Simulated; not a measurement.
# Cu2Si2Ho2, r2SCAN: a self-consistent calculation at fixed positions

Program: an electronic-structure code (development build), plane waves with its own PAW datasets. The cell is strained, with displaced atoms. It was generated, and needn't be a real material.

## Input

Lengths are in Å, energies in eV and positions fractional. Keys for the starting density, mixing and convergence are left out.

```yaml
crystal:
  lattice:
    - [4.219523, 0.025206, -0.084604]
    - [-2.087933, 3.556278, 0.065168]
    - [-0.150414, 0.046941, 7.211553]
  atoms:
    - { symbol: Cu, position: [0.375594, 0.67592, 0.238307] }
    - { symbol: Cu, position: [0.654755, 0.323866, 0.748239] }
    - { symbol: Si, position: [0.299721, 0.621926, 0.759389] }
    - { symbol: Si, position: [0.652967, 0.28717, 0.264727] }
    - { symbol: Ho, position: [0.974321, 0.968289, 0.009196] }
    - { symbol: Ho, position: [0.986097, 0.989416, 0.471332] }
kpoints:
  mp_grid: { grid: [5, 5, 3], shift: [0.5, 0.5, 0.5] }
magnetization:
  spin_polarized: false
scf:
  occupations: { method: fermi_dirac, width: 0.122 }
  lower_state_search: standard
hamiltonian:
  pseudopotentials: { kind: paw }
  xc: r2scan
basis:
  ecutwfc: 500
```

## Result

- Free energy: -37199.8087 eV per cell, -6199.9681 eV per atom (its zero depends on the PAW datasets)
- Energy extrapolated to zero smearing: -37199.3405 eV per cell
- Valence electrons: 88
- k-points at the start of the run: 38
- Spin: not polarised

Electrons near each atom are the smooth valence density's integral over a sphere (radii in Å: Cu 1.40, Si 1.40, Ho 1.40). The spheres may overlap, only waves up to 11 Å⁻¹ are summed, and the values aren't ionic charges.

| Atom | Electrons |
|---|---|
| Cu 1 | 18.95 |
| Cu 2 | 18.77 |
| Si 3 | 3.43 |
| Si 4 | 3.67 |
| Ho 5 | 18.95 |
| Ho 6 | 19.00 |

Long-wave Fourier components of the smooth valence density, as its integral over the cell times exp(-iG·r), in electrons:

| h k l | d, Å | Re | Im |
|---|---|---|---|
| 0 0 1 | 7.207 | 1.29 | -4.46 |
| 1 0 0 | 3.650 | 8.58 | 5.52 |
| 1 -1 0 | 3.611 | 15.8 | 1.22 |
| 0 0 2 | 3.603 | -5.39 | 1.53 |
| 0 1 0 | 3.568 | 14.2 | 3.47 |
| 1 0 -1 | 3.295 | 19.7 | 0.72 |
| 1 -1 -1 | 3.284 | -25.3 | 6.30 |
| 1 0 1 | 3.219 | -20.8 | -0.85 |
| 0 1 1 | 3.215 | 24.4 | -0.82 |
| 0 1 -1 | 3.181 | -25.4 | 7.18 |
| 1 -1 1 | 3.175 | 25.2 | -5.12 |
| 1 -1 -2 | 2.606 | 33.4 | -4.74 |
| 1 0 -2 | 2.602 | 42.3 | -3.14 |
| 0 1 2 | 2.553 | 36.9 | 7.19 |

This state isn't known to be the ground state.
